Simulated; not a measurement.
# Y2Li2F8, PBE: a self-consistent calculation at fixed positions

Program: an electronic-structure code (development build), plane waves with its own PAW datasets. The cell is disordered. It was generated, and needn't be a real material.

## Input

Lengths are in Å, energies in eV and positions fractional. Keys for the starting density, mixing and convergence are left out.

```yaml
crystal:
  lattice:
    - [4.745079, 0.187789, 1.089926]
    - [0.498552, 5.006254, -0.530974]
    - [-0.727672, -0.44569, 6.35606]
  atoms:
    - { symbol: "Y", position: [0.759181, 0.929805, 0.729435] }
    - { symbol: "Y", position: [0.050904, 0.524319, 0.053608] }
    - { symbol: Li, position: [0.62668, 0.175146, 0.208893] }
    - { symbol: Li, position: [0.320339, 0.617298, 0.466977] }
    - { symbol: F, position: [0.132219, 0.999861, 0.985177] }
    - { symbol: F, position: [0.660738, 0.807552, 0.33832] }
    - { symbol: F, position: [0.197412, 0.99298, 0.238077] }
    - { symbol: F, position: [0.401802, 0.121963, 0.506171] }
    - { symbol: F, position: [0.938236, 0.167789, 0.426472] }
    - { symbol: F, position: [0.491584, 0.751032, 0.121571] }
    - { symbol: F, position: [0.235517, 0.104019, 0.755956] }
    - { symbol: F, position: [0.107026, 0.33264, 0.617287] }
kpoints:
  mp_grid: { grid: [4, 4, 3], shift: [0.0, 0.0, 0.0] }
magnetization:
  spin_polarized: false
scf:
  occupations: { method: fermi_dirac }
  lower_state_search: "off"
hamiltonian:
  pseudopotentials: { kind: paw }
  xc: pbe
basis:
  ecutwfc: 420
```

## Result

- Free energy: -14558.0667 eV per cell, -1213.1722 eV per atom (its zero depends on the PAW datasets)
- Energy extrapolated to zero smearing: -14557.9336 eV per cell
- Valence electrons: 84
- k-points at the start of the run: 26
- Spin: not polarised

Electrons near each atom are the smooth valence density's integral over a sphere (radii in Å: Y 1.40, Li 1.40, F 0.96). The spheres may overlap, only waves up to 11 Å⁻¹ are summed, and the values aren't ionic charges.

| Atom | Electrons |
|---|---|
| Y 1 | 8.64 |
| Y 2 | 8.65 |
| Li 3 | 2.78 |
| Li 4 | 2.55 |
| F 5 | 6.74 |
| F 6 | 6.74 |
| F 7 | 6.71 |
| F 8 | 6.75 |
| F 9 | 6.71 |
| F 10 | 6.71 |
| F 11 | 6.78 |
| F 12 | 6.74 |

Long-wave Fourier components of the smooth valence density, as the integral over the cell of the density times exp(-iG·r), in electrons:

| h k l | d, Å | Re | Im |
|---|---|---|---|
| 0 0 1 | 6.248 | -3.52 | -5.07 |
| 0 1 0 | 4.928 | 23.5 | -2.94 |
| 1 0 0 | 4.800 | 7.92 | -12.2 |
| 0 1 -1 | 4.307 | -15.6 | 11.1 |
| 1 0 1 | 4.075 | 6.74 | 1.88 |
| 1 1 0 | 3.694 | -14.8 | -15.4 |
| 1 0 -1 | 3.585 | 1.37 | -10.5 |
| 0 1 1 | 3.543 | 6.02 | 13.7 |
| 1 1 -1 | 3.248 | 14.2 | 4.34 |
| 1 -1 0 | 3.229 | 7.40 | 9.03 |
| 1 -1 1 | 3.165 | -2.33 | -2.05 |
| 0 0 2 | 3.124 | 0.96 | -6.18 |
| 1 1 1 | 3.116 | -0.73 | -10.1 |
| 0 1 -2 | 2.913 | -9.82 | -12.7 |

This state isn't known to be the ground state.
